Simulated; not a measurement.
# In2Zn8Te6, r2SCAN: a self-consistent calculation at fixed positions

Program: an electronic-structure code (development build), plane waves with its own PAW datasets. The cell is a known structure type with other elements put in, then strained and with its atoms displaced. It was generated, and needn't be a real material.

## Input

Lengths are in Å, energies in eV and positions fractional. Keys for the starting density, mixing and convergence are left out.

```yaml
crystal:
  lattice:
    - [-0.01515, 8.131441, 0.081274]
    - [8.139382, -0.01515, -0.097168]
    - [4.133881, 3.998119, -6.071743]
  atoms:
    - { symbol: In, position: [0.01963, 0.014666, 0.983831] }
    - { symbol: In, position: [0.522843, 0.530535, 0.983624] }
    - { symbol: Zn, position: [0.777519, 0.286105, 0.710347] }
    - { symbol: Zn, position: [0.237865, 0.473234, 0.765636] }
    - { symbol: Zn, position: [0.507771, 0.000872, 0.716896] }
    - { symbol: Zn, position: [0.009257, 0.770558, 0.745153] }
    - { symbol: Zn, position: [0.71289, 0.486057, 0.280559] }
    - { symbol: Zn, position: [0.166613, 0.723663, 0.293705] }
    - { symbol: Zn, position: [0.999725, 0.208745, 0.275249] }
    - { symbol: Zn, position: [0.497775, 0.02274, 0.277776] }
    - { symbol: Te, position: [0.831977, 0.351984, 0.01965] }
    - { symbol: Te, position: [0.338573, 0.163693, 0.027337] }
    - { symbol: Te, position: [0.163701, 0.683173, 0.005924] }
    - { symbol: Te, position: [0.679828, 0.833782, 0.988748] }
    - { symbol: Te, position: [0.23922, 0.242765, 0.506162] }
    - { symbol: Te, position: [0.766785, 0.758679, 0.494483] }
kpoints:
  mp_grid: { grid: [3, 3, 3], shift: [0.5, 0.0, 0.0] }
magnetization:
  spin_polarized: false
scf:
  occupations: { method: cold, width: 0.0133 }
  lower_state_search: "off"
hamiltonian:
  pseudopotentials: { kind: paw }
  xc: r2scan
basis:
  ecutwfc: 500
```

## Result

- Free energy: -79795.0279 eV per cell, -4987.1892 eV per atom (its zero depends on the PAW datasets)
- Energy extrapolated to zero smearing: -79795.0277 eV per cell
- Valence electrons: 218
- k-points at the start of the run: 14
- Spin: not polarised

Electrons near each atom are the smooth valence density's integral over a sphere (radii in Å: In 1.40, Zn 1.40, Te 1.40). The spheres may overlap, only waves up to 11 Å⁻¹ are summed, and the values aren't ionic charges.

| Atom | Electrons |
|---|---|
| In 1 | 11.44 |
| In 2 | 11.45 |
| Zn 3 | 10.87 |
| Zn 4 | 10.98 |
| Zn 5 | 10.93 |
| Zn 6 | 11.03 |
| Zn 7 | 11.00 |
| Zn 8 | 11.00 |
| Zn 9 | 10.97 |
| Zn 10 | 10.96 |
| Te 11 | 14.18 |
| Te 12 | 14.15 |
| Te 13 | 14.21 |
| Te 14 | 14.16 |
| Te 15 | 14.03 |
| Te 16 | 14.04 |

Long-wave Fourier components of the smooth valence density, as its integral over the cell times exp(-iG·r), in electrons:

| h k l | d, Å | Re | Im |
|---|---|---|---|
| 0 1 1 | 6.832 | -7.73 | 2.89 |
| 1 0 0 | 6.815 | 8.91 | 1.99 |
| 1 0 1 | 6.691 | -0.03 | -2.20 |
| 0 1 0 | 6.684 | 1.80 | -1.23 |
| 0 0 1 | 6.062 | 36.2 | -0.98 |
| 1 -1 0 | 5.761 | 0.02 | -10.2 |
| 1 1 1 | 5.742 | 1.99 | -5.78 |
| 1 -1 -1 | 4.242 | -0.69 | -0.71 |
| 1 1 2 | 4.174 | -19.4 | -3.03 |
| 1 1 0 | 4.163 | -15.1 | 0.03 |
| 1 -1 1 | 4.113 | -15.6 | 0.17 |
| 0 2 1 | 4.069 | 1.32 | 0.33 |
| 2 0 1 | 4.065 | 8.13 | -4.68 |
| 0 1 2 | 3.654 | -11.1 | 1.70 |

This state isn't known to be the ground state.
